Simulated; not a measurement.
# Pd4As4S4, PBE: a self-consistent calculation at fixed positions

Program: an electronic-structure code (development build), plane waves with its own PAW datasets. The cell is strained, with displaced atoms. It was generated, and needn't be a real material.

## Input

Lengths are in Å, energies in eV and positions fractional. Keys for the starting density, mixing and convergence are left out.

```yaml
crystal:
  lattice:
    - [5.993095, 0.067298, -0.01989]
    - [0.067298, 5.99316, -0.094106]
    - [-0.01989, -0.094106, 6.121066]
  atoms:
    - { symbol: Pd, position: [0.004256, 0.010785, 0.988438] }
    - { symbol: Pd, position: [0.512299, 0.999279, 0.520174] }
    - { symbol: Pd, position: [0.500396, 0.501379, 5.6e-05] }
    - { symbol: Pd, position: [0.012745, 0.495921, 0.495633] }
    - { symbol: As, position: [0.615818, 0.619559, 0.600635] }
    - { symbol: As, position: [0.88758, 0.379136, 0.110671] }
    - { symbol: As, position: [0.115508, 0.876642, 0.390283] }
    - { symbol: As, position: [0.385242, 0.122266, 0.890091] }
    - { symbol: S, position: [0.382538, 0.402326, 0.396031] }
    - { symbol: S, position: [0.101766, 0.614837, 0.888286] }
    - { symbol: S, position: [0.897359, 0.11746, 0.610852] }
    - { symbol: S, position: [0.608919, 0.878151, 0.09905] }
kpoints:
  mp_grid: { grid: [3, 3, 3], shift: [0.5, 0.0, 0.0] }
magnetization:
  spin_polarized: false
scf:
  occupations: { method: methfessel_paxton, width: 0.0182 }
  lower_state_search: "off"
hamiltonian:
  pseudopotentials: { kind: paw }
  xc: pbe
basis:
  ecutwfc: 420
```

## Result

- Free energy: -50928.0799 eV per cell, -4244.0067 eV per atom (its zero depends on the PAW datasets)
- Energy extrapolated to zero smearing: -50928.0798 eV per cell
- Valence electrons: 156
- k-points at the start of the run: 14
- Spin: not polarised

Electrons near each atom are the smooth valence density's integral over a sphere (radii in Å: Pd 1.40, As 1.40, S 1.32). The spheres may overlap, only waves up to 11 Å⁻¹ are summed, and the values aren't ionic charges.

| Atom | Electrons |
|---|---|
| Pd 1 | 17.43 |
| Pd 2 | 17.38 |
| Pd 3 | 17.39 |
| Pd 4 | 17.48 |
| As 5 | 14.09 |
| As 6 | 14.07 |
| As 7 | 13.98 |
| As 8 | 14.10 |
| S 9 | 5.40 |
| S 10 | 5.31 |
| S 11 | 5.37 |
| S 12 | 5.31 |

Long-wave Fourier components of the smooth valence density, as its integral over the cell times exp(-iG·r), in electrons:

| h k l | d, Å | Re | Im |
|---|---|---|---|
| 0 0 1 | 6.119 | -0.34 | 2.57 |
| 1 0 0 | 5.992 | 0.53 | -0.73 |
| 0 1 0 | 5.990 | -0.83 | -0.78 |
| 0 1 -1 | 4.348 | 0.03 | -22.3 |
| 1 0 -1 | 4.294 | 0.11 | 15.9 |
| 1 1 0 | 4.284 | -0.15 | -15.4 |
| 1 0 1 | 4.268 | 0.00 | -16.3 |
| 0 1 1 | 4.216 | 1.62 | -14.4 |
| 1 -1 0 | 4.190 | 0.23 | -11.6 |
| 1 1 -1 | 3.554 | 27.6 | 7.21 |
| 1 -1 1 | 3.485 | 27.5 | 6.75 |
| 1 1 1 | 3.467 | 26.1 | -12.5 |
| 1 -1 -1 | 3.429 | 26.6 | -10.5 |
| 0 0 2 | 3.059 | 57.8 | -0.31 |

This state isn't known to be the ground state.
